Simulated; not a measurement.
# Bi4S3, r2SCAN: a self-consistent calculation at fixed positions

Program: an electronic-structure code (development build), plane waves with its own PAW datasets. The cell is disordered. It was generated, and needn't be a real material.

## Input

Lengths are in Å, energies in eV and positions fractional. Keys for the starting density, mixing and convergence are left out.

```yaml
crystal:
  lattice:
    - [6.165364, 0.469698, -0.46014]
    - [0.393678, 6.547743, -0.674176]
    - [-0.592854, -0.258535, 5.302557]
  atoms:
    - { symbol: Bi, position: [0.817932, 0.428298, 0.443373] }
    - { symbol: Bi, position: [0.864028, 0.93982, 0.58296] }
    - { symbol: Bi, position: [0.306732, 0.692578, 0.326583] }
    - { symbol: Bi, position: [0.362211, 0.239244, 0.572009] }
    - { symbol: S, position: [0.054284, 0.292481, 0.975099] }
    - { symbol: S, position: [0.572255, 0.080246, 0.087264] }
    - { symbol: S, position: [0.820061, 0.685575, 0.005503] }
kpoints:
  mp_grid: { grid: [3, 3, 4], shift: [0.0, 0.5, 0.0] }
magnetization:
  spin_polarized: false
scf:
  occupations: { method: gaussian, width: 0.0239 }
  lower_state_search: "off"
hamiltonian:
  pseudopotentials: { kind: paw }
  xc: r2scan
basis:
  ecutwfc: 500
```

## Result

- Free energy: -52359.1277 eV per cell, -7479.8754 eV per atom (its zero depends on the PAW datasets)
- Energy extrapolated to zero smearing: -52359.1271 eV per cell
- Valence electrons: 78
- k-points at the start of the run: 19
- Spin: not polarised

Electrons near each atom are the smooth valence density's integral over a sphere (radii in Å: Bi 1.40, S 1.32). The spheres may overlap, only waves up to 11 Å⁻¹ are summed, and the values aren't ionic charges.

| Atom | Electrons |
|---|---|
| Bi 1 | 12.63 |
| Bi 2 | 12.62 |
| Bi 3 | 12.63 |
| Bi 4 | 12.62 |
| S 5 | 5.07 |
| S 6 | 5.06 |
| S 7 | 5.02 |

Long-wave Fourier components of the smooth valence density, as its integral over the cell times exp(-iG·r), in electrons:

| h k l | d, Å | Re | Im |
|---|---|---|---|
| 0 1 0 | 6.469 | -2.13 | -4.31 |
| 1 0 0 | 6.049 | 3.18 | 4.48 |
| 0 0 1 | 5.200 | -24.0 | -5.35 |
| 1 1 0 | 4.699 | -3.03 | 6.15 |
| 0 1 -1 | 4.346 | -7.65 | -5.87 |
| 1 0 -1 | 4.321 | 4.75 | -4.90 |
| 1 -1 0 | 4.182 | -0.22 | -1.49 |
| 1 1 -1 | 3.966 | 0.44 | 5.37 |
| 0 1 1 | 3.813 | 10.5 | 12.8 |
| 1 0 1 | 3.650 | -4.19 | 3.65 |
| 1 -1 -1 | 3.309 | -6.49 | -11.0 |
| 0 2 0 | 3.235 | -6.35 | 2.52 |
| 1 -1 1 | 3.211 | -0.21 | 20.6 |
| 1 1 1 | 3.147 | -13.4 | -11.9 |

This state isn't known to be the ground state.
